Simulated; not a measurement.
# Ni2Rh2Cl2, a composed functional: a self-consistent calculation at fixed positions

Program: an electronic-structure code (development build), plane waves with its own PAW datasets. The cell is a known structure type with other elements put in, then strained and with its atoms displaced. It was generated, and needn't be a real material.

## Input

Lengths are in Å, energies in eV and positions fractional. Keys for the starting density, mixing and convergence are left out.

```yaml
crystal:
  lattice:
    - [3.668732, -0.019416, 0.005337]
    - [-0.019416, 3.691839, 0.012389]
    - [0.009258, 0.02149, 6.425988]
  atoms:
    - { symbol: Ni, position: [0.807503, 0.223269, 0.013211], spin: 2.0 }
    - { symbol: Ni, position: [0.254133, 0.746276, 0.944821], spin: 2.0 }
    - { symbol: Rh, position: [0.323709, 0.27347, 0.402676], spin: 1.0 }
    - { symbol: Rh, position: [0.756856, 0.758827, 0.658566], spin: 1.0 }
    - { symbol: Cl, position: [0.247461, 0.339347, 0.782587] }
    - { symbol: Cl, position: [0.725414, 0.738422, 0.175448] }
kpoints:
  mp_grid: { grid: [5, 5, 3], shift: [0, 0, 0] }
magnetization:
  spin_polarized: true
scf:
  occupations: { method: fermi_dirac }
hamiltonian:
  pseudopotentials: { kind: paw }
  xc: { exchange: pbesol, correlation: pbesol, exx: { coeff: 0.087 } }
basis:
  ecutwfc: 420
```

## Result

- Free energy: -26427.1315 eV per cell, -4404.5219 eV per atom (its zero depends on the PAW datasets)
- Energy extrapolated to zero smearing: -26427.0720 eV per cell
- Valence electrons: 84
- k-points at the start of the run: 38
- Spin: collinear
- Total spin moment of the cell: about 3.7 μB

Electrons near each atom are the smooth valence density's integral over a sphere (radii in Å: Ni 1.38, Rh 1.40, Cl 1.28). The spheres may overlap, only waves up to 11 Å⁻¹ are summed, and the values aren't ionic charges. The spin moments are the program's own, from other spheres that don't overlap.

| Atom | Electrons | Spin moment, μB |
|---|---|---|
| Ni 1 | 18.18 | 0.58 |
| Ni 2 | 18.63 | 0.54 |
| Rh 3 | 15.91 | 1.13 |
| Rh 4 | 16.07 | 1.12 |
| Cl 5 | 6.94 | 0.11 |
| Cl 6 | 6.49 | 0.11 |

Long-wave Fourier components of the smooth valence density, as its integral over the cell times exp(-iG·r), in electrons:

| h k l | d, Å | Re | Im |
|---|---|---|---|
| 0 0 1 | 6.426 | 15.6 | 8.87 |
| 0 1 0 | 3.692 | -1.61 | 1.03 |
| 1 0 0 | 3.669 | -0.71 | 0.36 |
| 0 0 2 | 3.213 | 18.4 | 5.56 |
| 0 1 1 | 3.210 | -12.9 | 2.96 |
| 0 1 -1 | 3.192 | 17.9 | 3.96 |
| 1 0 1 | 3.190 | 5.74 | 6.20 |
| 1 0 -1 | 3.182 | 10.7 | -0.36 |
| 1 -1 0 | 2.616 | -0.22 | 6.00 |
| 1 1 0 | 2.588 | 3.18 | 4.62 |
| 0 1 2 | 2.432 | 11.3 | -11.2 |
| 1 -1 -1 | 2.425 | -29.4 | 10.1 |
| 1 -1 1 | 2.421 | -34.1 | 8.39 |
| 1 0 2 | 2.421 | 30.3 | -8.19 |

This state isn't known to be the ground state.
